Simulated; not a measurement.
# Ge2O8N2Sr4, r2SCAN: a self-consistent calculation at fixed positions

Program: an electronic-structure code (development build), plane waves with its own PAW datasets. The cell is a known structure type with other elements put in, at an estimated volume. It was generated, and needn't be a real material.

## Input

Lengths are in Å, energies in eV and positions fractional. Keys for the starting density, mixing and convergence are left out.

```yaml
crystal:
  lattice:
    - [7.116693, 0.0, 0.0]
    - [0.0, 5.862697, 0.0]
    - [0.0, 0.0, 5.498288]
  atoms:
    - { symbol: Ge, position: [0.5, 0.187, 0.001] }
    - { symbol: Ge, position: [0.0, 0.813, 0.501] }
    - { symbol: O, position: [0.5, 0.194, 0.38] }
    - { symbol: O, position: [0.0, 0.806, 0.88] }
    - { symbol: O, position: [0.286, 0.34, 0.893] }
    - { symbol: O, position: [0.214, 0.66, 0.393] }
    - { symbol: O, position: [0.714, 0.34, 0.893] }
    - { symbol: O, position: [0.786, 0.66, 0.393] }
    - { symbol: "N", position: [0.0, 0.179, 0.0] }
    - { symbol: "N", position: [0.5, 0.821, 0.5] }
    - { symbol: Sr, position: [0.259, 0.333, 0.51] }
    - { symbol: Sr, position: [0.241, 0.667, 0.01] }
    - { symbol: Sr, position: [0.741, 0.333, 0.51] }
    - { symbol: Sr, position: [0.759, 0.667, 0.01] }
    - { symbol: O, position: [0.0, 0.16, 0.441] }
    - { symbol: O, position: [0.5, 0.84, 0.941] }
kpoints:
  mp_grid: { grid: [3, 3, 4], shift: [0.5, 0.5, 0.0] }
magnetization:
  spin_polarized: false
scf:
  occupations: { method: fermi_dirac }
  lower_state_search: "off"
hamiltonian:
  pseudopotentials: { kind: paw }
  xc: r2scan
basis:
  ecutwfc: 500
```

## Result

- Free energy: -28130.2299 eV per cell, -1758.1394 eV per atom (its zero depends on the PAW datasets)
- Energy extrapolated to zero smearing: -28129.9866 eV per cell
- Valence electrons: 126
- k-points at the start of the run: 12
- Spin: not polarised

Electrons near each atom are the smooth valence density's integral over a sphere (radii in Å: Ge 1.40, O 0.95, N 1.02, Sr 1.40). The spheres may overlap, only waves up to 11 Å⁻¹ are summed, and the values aren't ionic charges.

| Atom | Electrons |
|---|---|
| Ge 1 | 13.38 |
| Ge 2 | 13.38 |
| O 3 | 5.75 |
| O 4 | 5.75 |
| O 5 | 5.78 |
| O 6 | 5.78 |
| O 7 | 5.78 |
| O 8 | 5.78 |
| N 9 | 4.16 |
| N 10 | 4.16 |
| Sr 11 | 8.84 |
| Sr 12 | 8.84 |
| Sr 13 | 8.84 |
| Sr 14 | 8.84 |
| O 15 | 5.66 |
| O 16 | 5.66 |

Long-wave Fourier components of the smooth valence density, as its integral over the cell times exp(-iG·r), in electrons:

| h k l | d, Å | Re | Im |
|---|---|---|---|
| 0 1 0 | 5.863 | -4.42 | 0.00 |
| 1 1 0 | 4.525 | 0.00 | 19.7 |
| 1 -1 0 | 4.525 | 0.00 | -19.7 |
| 1 0 1 | 4.351 | -18.5 | 0.56 |
| 1 0 -1 | 4.351 | -18.5 | -0.56 |
| 0 1 1 | 4.011 | 2.31 | -3.71 |
| 0 1 -1 | 4.011 | -2.31 | -3.71 |
| 2 0 0 | 3.558 | 7.52 | 0.00 |
| 1 1 1 | 3.494 | -5.95 | 2.01 |
| 1 1 -1 | 3.494 | -5.95 | -2.01 |
| 1 -1 1 | 3.494 | -5.95 | 2.01 |
| 1 -1 -1 | 3.494 | -5.95 | -2.01 |
| 2 1 0 | 3.042 | 36.7 | 0.00 |
| 2 -1 0 | 3.042 | 36.7 | 0.00 |

This state isn't known to be the ground state.
